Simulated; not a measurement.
# P2K4BeCu, PBE: a self-consistent calculation at fixed positions

Program: an electronic-structure code (development build), plane waves with its own PAW datasets. The cell is a crystal's, with a point defect. It was generated, and needn't be a real material.

## Input

Lengths are in Å, energies in eV and positions fractional. Keys for the starting density, mixing and convergence are left out.

```yaml
crystal:
  lattice:
    - [5.59376, 0.000618, -0.010138]
    - [-2.796345, 4.852158, -0.003152]
    - [-0.015556, -3.249206, 8.429871]
  atoms:
    - { symbol: P, position: [0.067015, 0.146569, 0.235223] }
    - { symbol: P, position: [0.8986, 0.8165, 0.74876] }
    - { symbol: K, position: [0.368105, 0.748636, 0.13615] }
    - { symbol: K, position: [0.57777, 0.212866, 0.860016] }
    - { symbol: K, position: [0.18176, 0.408746, 0.629885] }
    - { symbol: K, position: [0.792237, 0.59354, 0.38067] }
    - { symbol: Be, position: [0.008469, 0.00471, 0.99887] }
    - { symbol: Cu, position: [0.352125, 0.944095, 0.546616] }
kpoints:
  mp_grid: { grid: [4, 4, 2], shift: [0.0, 0.0, 0.5] }
magnetization:
  spin_polarized: false
scf:
  occupations: { method: fermi_dirac }
  lower_state_search: "off"
hamiltonian:
  pseudopotentials: { kind: paw }
  xc: pbe
basis:
  ecutwfc: 420
```

## Result

- Free energy: -14380.5196 eV per cell, -1797.5650 eV per atom (its zero depends on the PAW datasets)
- Energy extrapolated to zero smearing: -14380.4640 eV per cell
- Valence electrons: 67
- k-points at the start of the run: 16
- Spin: not polarised

Electrons near each atom are the smooth valence density's integral over a sphere (radii in Å: P 1.39, K 1.40, Be 1.31, Cu 1.40). The spheres may overlap, only waves up to 11 Å⁻¹ are summed, and the values aren't ionic charges.

| Atom | Electrons |
|---|---|
| P 1 | 4.39 |
| P 2 | 4.34 |
| K 3 | 7.85 |
| K 4 | 7.89 |
| K 5 | 7.87 |
| K 6 | 7.86 |
| Be 7 | 2.03 |
| Cu 8 | 18.18 |

Long-wave Fourier components of the smooth valence density, as its integral over the cell times exp(-iG·r), in electrons:

| h k l | d, Å | Re | Im |
|---|---|---|---|
| 0 0 1 | 8.424 | -16.5 | 5.80 |
| 0 1 -1 | 4.768 | -12.5 | -10.8 |
| 1 -1 0 | 4.761 | -13.1 | -9.54 |
| 1 0 0 | 4.756 | -8.79 | -14.5 |
| 1 0 -1 | 4.533 | -1.85 | 14.5 |
| 0 1 0 | 4.525 | 10.8 | 6.37 |
| 1 -1 1 | 4.522 | 10.9 | 4.26 |
| 0 0 2 | 4.212 | 6.35 | -9.88 |
| 0 1 -2 | 3.855 | 2.51 | 12.1 |
| 1 -1 -1 | 3.848 | 2.93 | 12.7 |
| 1 0 1 | 3.837 | 4.70 | 7.19 |
| 1 0 -2 | 3.507 | 14.9 | -12.8 |
| 1 -1 2 | 3.495 | 1.74 | 0.65 |
| 0 1 1 | 3.495 | 1.85 | -0.82 |

This state isn't known to be the ground state.
